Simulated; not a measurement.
# LiSi3Pd, PBE0 with spin-orbit coupling: a self-consistent calculation at fixed positions

Program: an electronic-structure code (development build), plane waves with its own PAW datasets. The cell is strained, with displaced atoms. It was generated, and needn't be a real material.

## Input

Lengths are in Å, energies in eV and positions fractional. Keys for the starting density, mixing and convergence are left out.

```yaml
crystal:
  lattice:
    - [-0.014369, 4.148749, 0.008531]
    - [4.136352, -0.014369, 0.008152]
    - [2.050629, 2.056346, -5.219627]
  atoms:
    - { symbol: Li, position: [0.658396, 0.624087, 0.771685] }
    - { symbol: Si, position: [0.766794, 0.261601, 0.494241] }
    - { symbol: Si, position: [0.251112, 0.725627, 0.517906] }
    - { symbol: Pd, position: [0.05145, 0.036321, 0.989771] }
    - { symbol: Si, position: [0.417664, 0.403686, 0.217559] }
kpoints:
  mp_grid: { grid: [3, 3, 2], shift: [0, 0, 0] }
magnetization:
  noncollinear: true
  spin_orbit: true
scf:
  occupations: { method: fermi_dirac, width: 0.0627 }
hamiltonian:
  pseudopotentials: { kind: paw_fr }
  xc: pbe0
basis:
  ecutwfc: 420
```

## Result

The hybrid ran on the mesh above. Its free energy and density were then corrected to a 5×5×4 mesh, by adding the change that a PBE run showed between the two meshes.

- Free energy: -9085.3203 eV per cell, -1817.0641 eV per atom (its zero depends on the PAW datasets)
- Valence electrons: 33
- k-points at the start of the run: 10
- Spin: spinor wavefunctions, with every site's spin moment under 0.01 μB

Electrons near each atom are the smooth valence density's integral over a sphere (radii in Å: Li 1.40, Si 1.40, Pd 1.40). The spheres may overlap, only waves up to 11 Å⁻¹ are summed, and the values aren't ionic charges.

| Atom | Electrons |
|---|---|
| Li 1 | 3.19 |
| Si 2 | 3.09 |
| Si 3 | 3.05 |
| Pd 4 | 17.00 |
| Si 5 | 3.21 |

Long-wave Fourier components of the smooth valence density, as its integral over the cell times exp(-iG·r), in electrons:

| h k l | d, Å | Re | Im |
|---|---|---|---|
| 0 0 1 | 5.228 | 11.2 | 1.10 |
| 1 0 0 | 3.862 | 10.5 | -3.45 |
| 0 1 0 | 3.852 | 9.94 | -2.66 |
| 1 0 1 | 3.851 | 10.2 | -3.10 |
| 0 1 1 | 3.841 | 10.7 | -2.32 |
| 1 -1 0 | 2.939 | 12.4 | -1.40 |
| 1 1 1 | 2.919 | 11.0 | -6.17 |
| 1 0 -1 | 2.674 | 11.2 | -3.53 |
| 0 1 -1 | 2.671 | 11.7 | -2.26 |
| 1 0 2 | 2.663 | 11.2 | -3.23 |
| 0 1 2 | 2.660 | 11.8 | -2.06 |
| 0 0 2 | 2.614 | 9.33 | 1.53 |
| 1 -1 -1 | 2.562 | 11.1 | -2.83 |
| 1 -1 1 | 2.562 | 11.9 | 0.59 |

This state isn't known to be the ground state.
